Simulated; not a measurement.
# La2Pd2O2P2, PBEsol: a self-consistent calculation at fixed positions

Program: an electronic-structure code (development build), plane waves with its own PAW datasets. The cell is a known structure type with other elements put in, at an estimated volume. It was generated, and needn't be a real material.

## Input

Lengths are in Å, energies in eV and positions fractional. Keys for the starting density, mixing and convergence are left out.

```yaml
crystal:
  lattice:
    - [4.119423, 0.0, 0.0]
    - [0.0, 4.119423, 0.0]
    - [0.0, 0.0, 8.246788]
  atoms:
    - { symbol: La, position: [0.25, 0.25, 0.1531] }
    - { symbol: La, position: [0.75, 0.75, 0.8469] }
    - { symbol: Pd, position: [0.75, 0.25, 0.5], spin: 1, spin_axis: [0.0, 0.0, 1.0] }
    - { symbol: Pd, position: [0.25, 0.75, 0.5], spin: -1, spin_axis: [0.0, 0.0, 1.0] }
    - { symbol: O, position: [0.75, 0.25, 0.0] }
    - { symbol: O, position: [0.25, 0.75, 0.0] }
    - { symbol: P, position: [0.25, 0.25, 0.626] }
    - { symbol: P, position: [0.75, 0.75, 0.374] }
kpoints:
  mp_grid: { grid: [5, 5, 3], shift: [0.5, 0.5, 0.5] }
magnetization:
  noncollinear: true
  spin_orbit: false
scf:
  occupations: { method: cold, width: 0.036 }
hamiltonian:
  pseudopotentials: { kind: paw }
  xc: pbesol
basis:
  ecutwfc: 420
```

## Result

- Free energy: -28747.9756 eV per cell, -3593.4969 eV per atom (its zero depends on the PAW datasets)
- Energy extrapolated to zero smearing: -28747.9750 eV per cell
- Valence electrons: 80
- k-points at the start of the run: 75 (the crystal's symmetry wasn't imposed)
- Spin: spinor wavefunctions, with every site's spin moment under 0.01 μB

Electrons near each atom are the smooth valence density's integral over a sphere (radii in Å: La 1.40, Pd 1.40, O 0.95, P 1.39). The spheres may overlap, only waves up to 11 Å⁻¹ are summed, and the values aren't ionic charges.

| Atom | Electrons |
|---|---|
| La 1 | 8.23 |
| La 2 | 8.23 |
| Pd 3 | 17.80 |
| Pd 4 | 17.80 |
| O 5 | 5.65 |
| O 6 | 5.65 |
| P 7 | 5.04 |
| P 8 | 5.04 |

Long-wave Fourier components of the smooth valence density, as its integral over the cell times exp(-iG·r), in electrons:

| h k l | d, Å | Re | Im |
|---|---|---|---|
| 0 0 1 | 8.247 | -17.5 | 0.00 |
| 0 0 2 | 4.123 | 34.4 | 0.00 |
| 0 1 1 | 3.685 | -5.25 | 0.00 |
| 0 1 -1 | 3.685 | 5.25 | 0.00 |
| 1 0 1 | 3.685 | -5.25 | 0.00 |
| 1 0 -1 | 3.685 | 5.25 | 0.00 |
| 0 1 2 | 2.914 | -10.5 | 0.00 |
| 0 1 -2 | 2.914 | 10.5 | 0.00 |
| 1 0 2 | 2.914 | -10.5 | 0.00 |
| 1 0 -2 | 2.914 | 10.5 | 0.00 |
| 1 1 0 | 2.913 | 20.6 | 0.00 |
| 1 -1 0 | 2.913 | -20.6 | 0.00 |
| 0 0 3 | 2.749 | -17.5 | 0.00 |
| 1 1 1 | 2.747 | -15.0 | 0.00 |

This state isn't known to be the ground state.
